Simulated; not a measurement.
# Bi2As2O8, BLYP: a self-consistent calculation at fixed positions

Program: an electronic-structure code (development build), plane waves with its own PAW datasets. The cell is a slab in vacuum. It was generated, and needn't be a real material.

## Input

Lengths are in Å, energies in eV and positions fractional. Keys for the starting density, mixing and convergence are left out.

```yaml
crystal:
  lattice:
    - [5.044771, 0.0, 0.0]
    - [2.469434, 6.426213, 0.0]
    - [0.0, 0.0, 16.986441]
  atoms:
    - { symbol: Bi, position: [0.438474, 0.076894, 0.088579] }
    - { symbol: Bi, position: [0.747763, 0.508289, 0.011897] }
    - { symbol: As, position: [0.829196, 0.221314, 0.225492] }
    - { symbol: As, position: [0.15936, 0.643041, 0.15495] }
    - { symbol: O, position: [0.262881, 0.877046, 0.006259] }
    - { symbol: O, position: [0.017169, 0.588509, 0.234795] }
    - { symbol: O, position: [0.706326, 0.071062, 0.206842] }
    - { symbol: O, position: [0.388329, 0.458529, 0.119715] }
    - { symbol: O, position: [0.898183, 0.750128, 0.095831] }
    - { symbol: O, position: [0.9518, 0.29858, 0.148066] }
    - { symbol: O, position: [0.251278, 0.848557, 0.171742] }
    - { symbol: O, position: [0.588886, 0.436963, 0.255513] }
kpoints:
  mp_grid: { grid: [4, 3, 1], shift: [0.0, 0.5, 0.0] }
magnetization:
  spin_polarized: false
scf:
  occupations: { method: fermi_dirac }
  lower_state_search: "off"
hamiltonian:
  pseudopotentials: { kind: paw }
  xc: blyp
basis:
  ecutwfc: 420
```

## Result

- Free energy: -39120.5267 eV per cell, -3260.0439 eV per atom (its zero depends on the PAW datasets)
- Energy extrapolated to zero smearing: -39120.4436 eV per cell
- Valence electrons: 108
- k-points at the start of the run: 7
- Spin: not polarised

Electrons near each atom are the smooth valence density's integral over a sphere (radii in Å: Bi 1.40, As 1.40, O 0.95). The spheres may overlap, only waves up to 11 Å⁻¹ are summed, and the values aren't ionic charges.

| Atom | Electrons |
|---|---|
| Bi 1 | 12.44 |
| Bi 2 | 12.43 |
| As 3 | 17.76 |
| As 4 | 18.25 |
| O 5 | 5.37 |
| O 6 | 5.66 |
| O 7 | 6.20 |
| O 8 | 6.01 |
| O 9 | 5.81 |
| O 10 | 5.80 |
| O 11 | 5.74 |
| O 12 | 5.67 |

Long-wave Fourier components of the smooth valence density, as its integral over the cell times exp(-iG·r), in electrons:

| h k l | d, Å | Re | Im |
|---|---|---|---|
| 0 0 1 | 16.986 | 60.8 | -71.0 |
| 0 0 2 | 8.493 | -12.4 | -57.0 |
| 0 1 0 | 6.426 | -12.0 | -1.64 |
| 0 1 1 | 6.011 | -11.7 | 12.9 |
| 0 1 -1 | 6.011 | 1.25 | -0.97 |
| 0 0 3 | 5.662 | -22.9 | -2.83 |
| 0 1 2 | 5.125 | 4.53 | 13.5 |
| 0 1 -2 | 5.125 | -1.01 | 11.3 |
| 1 0 0 | 4.709 | 6.17 | 5.15 |
| 1 1 0 | 4.683 | 13.9 | 1.57 |
| 1 0 1 | 4.538 | 3.26 | -11.2 |
| 1 0 -1 | 4.538 | -4.43 | 6.16 |
| 1 1 1 | 4.514 | 10.5 | -19.3 |
| 1 1 -1 | 4.514 | -11.8 | 10.5 |

This state isn't known to be the ground state.
